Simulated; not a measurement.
# Np2Os4, r2SCAN: a self-consistent calculation at fixed positions

Program: an electronic-structure code (development build), plane waves with its own PAW datasets. The cell matches entry 1522345 of the Crystallography Open Database, at 1.016 times its volume per atom.

## Input

Lengths are in Å, energies in eV and positions fractional. Keys for the starting density, mixing and convergence are left out.

```yaml
crystal:
  lattice:
    - [0.0, 3.78441509, 3.78441509]
    - [3.78441509, 0.0, 3.78441509]
    - [3.78441509, 3.78441509, 0.0]
  atoms:
    - { symbol: Np, position: [0.0, 0.0, 0.0], spin: 3.0 }
    - { symbol: Np, position: [0.25, 0.25, 0.25], spin: 3.0 }
    - { symbol: Os, position: [0.625, 0.625, 0.625], spin: 2.0 }
    - { symbol: Os, position: [0.125, 0.625, 0.625], spin: 2.0 }
    - { symbol: Os, position: [0.625, 0.625, 0.125], spin: 2.0 }
    - { symbol: Os, position: [0.625, 0.125, 0.625], spin: 2.0 }
kpoints:
  mp_grid: { grid: [4, 4, 4], shift: [0.0, 0.0, 0.0] }
magnetization:
  spin_polarized: true
scf:
  occupations: { method: cold, width: 0.0356 }
hamiltonian:
  pseudopotentials: { kind: paw }
  xc: r2scan
basis:
  ecutwfc: 500
```

## Result

- Free energy: -74735.7645 eV per cell, -12455.9608 eV per atom (its zero depends on the PAW datasets)
- Energy extrapolated to zero smearing: -74735.7649 eV per cell
- Valence electrons: 94
- k-points at the start of the run: 36 (the crystal's symmetry wasn't imposed)
- Spin: collinear
- Total spin moment of the cell: about 6.5 μB

Electrons near each atom are the smooth valence density's integral over a sphere (radii in Å: Np 1.40, Os 1.40). The spheres may overlap, only waves up to 11 Å⁻¹ are summed, and the values aren't ionic charges. The spin moments are the program's own, from other spheres that don't overlap.

| Atom | Electrons | Spin moment, μB |
|---|---|---|
| Np 1 | 12.18 | 3.48 |
| Np 2 | 12.18 | 3.48 |
| Os 3 | 15.07 | -0.28 |
| Os 4 | 15.07 | -0.28 |
| Os 5 | 15.07 | -0.28 |
| Os 6 | 15.07 | -0.28 |

Long-wave Fourier components of the smooth valence density, as the integral over the cell of the density times exp(-iG·r), in electrons:

| h k l | d, Å | Re | Im |
|---|---|---|---|
| 0 1 0 | 4.370 | -7.29 | 7.29 |
| 1 0 0 | 4.370 | -7.29 | 7.29 |
| 0 0 1 | 4.370 | -7.29 | 7.29 |
| 1 1 1 | 4.370 | -7.29 | -7.29 |
| 1 -1 0 | 2.676 | 10.7 | 0.00 |
| 0 1 -1 | 2.676 | 10.7 | 0.00 |
| 1 0 -1 | 2.676 | 10.7 | 0.00 |
| 1 2 1 | 2.676 | 10.7 | 0.00 |
| 2 1 1 | 2.676 | 10.7 | 0.00 |
| 1 1 2 | 2.676 | 10.7 | 0.00 |
| 0 2 1 | 2.282 | 13.0 | 13.0 |
| 2 0 1 | 2.282 | 13.0 | 13.0 |
| 1 1 -1 | 2.282 | 13.0 | -13.0 |
| 1 2 0 | 2.282 | 13.0 | 13.0 |

This state isn't known to be the ground state. An open f shell has many self-consistent states, and a run often ends in a higher one.
